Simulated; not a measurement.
# YPt2Ge2, PBE: a self-consistent calculation at fixed positions

Program: an electronic-structure code (development build), plane waves with its own PAW datasets. The cell is a known structure type with other elements put in, at an estimated volume. It was generated, and needn't be a real material.

## Input

Lengths are in Å, energies in eV and positions fractional. Keys for the starting density, mixing and convergence are left out.

```yaml
crystal:
  lattice:
    - [0.0, 4.225446, 0.0]
    - [4.225446, 0.0, 0.0]
    - [2.112723, 2.112723, -5.040829]
  atoms:
    - { symbol: "Y", position: [0.0, 0.0, 0.0] }
    - { symbol: Pt, position: [0.75, 0.25, 0.5] }
    - { symbol: Pt, position: [0.25, 0.75, 0.5] }
    - { symbol: Ge, position: [0.375, 0.375, 0.25] }
    - { symbol: Ge, position: [0.625, 0.625, 0.75] }
kpoints:
  mp_grid: { grid: [5, 5, 4], shift: [0.0, 0.0, 0.5] }
magnetization:
  spin_polarized: false
scf:
  occupations: { method: fermi_dirac, width: 0.034 }
  lower_state_search: "off"
hamiltonian:
  pseudopotentials: { kind: paw }
  xc: pbe
basis:
  ecutwfc: 420
```

## Result

- Free energy: -37488.4711 eV per cell, -7497.6942 eV per atom (its zero depends on the PAW datasets)
- Energy extrapolated to zero smearing: -37488.4665 eV per cell
- Valence electrons: 75
- k-points at the start of the run: 30
- Spin: not polarised

Electrons near each atom are the smooth valence density's integral over a sphere (radii in Å: Y 1.40, Pt 1.40, Ge 1.40). The spheres may overlap, only waves up to 11 Å⁻¹ are summed, and the values aren't ionic charges.

| Atom | Electrons |
|---|---|
| Y 1 | 8.83 |
| Pt 2 | 17.31 |
| Pt 3 | 17.31 |
| Ge 4 | 13.46 |
| Ge 5 | 13.46 |

Long-wave Fourier components of the smooth valence density, as the integral over the cell of the density times exp(-iG·r), in electrons:

| h k l | d, Å | Re | Im |
|---|---|---|---|
| 0 0 1 | 5.041 | -21.7 | 0.00 |
| 0 1 0 | 3.897 | -8.81 | 0.00 |
| 0 1 1 | 3.897 | -8.81 | 0.00 |
| 1 0 0 | 3.897 | -8.81 | 0.00 |
| 1 0 1 | 3.897 | -8.81 | 0.00 |
| 1 1 1 | 2.988 | 2.72 | 0.00 |
| 1 -1 0 | 2.988 | 2.72 | 0.00 |
| 0 1 2 | 2.630 | 17.0 | 0.00 |
| 0 1 -1 | 2.630 | 17.0 | 0.00 |
| 1 0 2 | 2.630 | 17.0 | 0.00 |
| 1 0 -1 | 2.630 | 17.0 | 0.00 |
| 1 1 0 | 2.570 | 22.7 | 0.00 |
| 1 1 2 | 2.570 | 22.7 | 0.00 |
| 1 -1 1 | 2.570 | 22.7 | 0.00 |

This state isn't known to be the ground state.
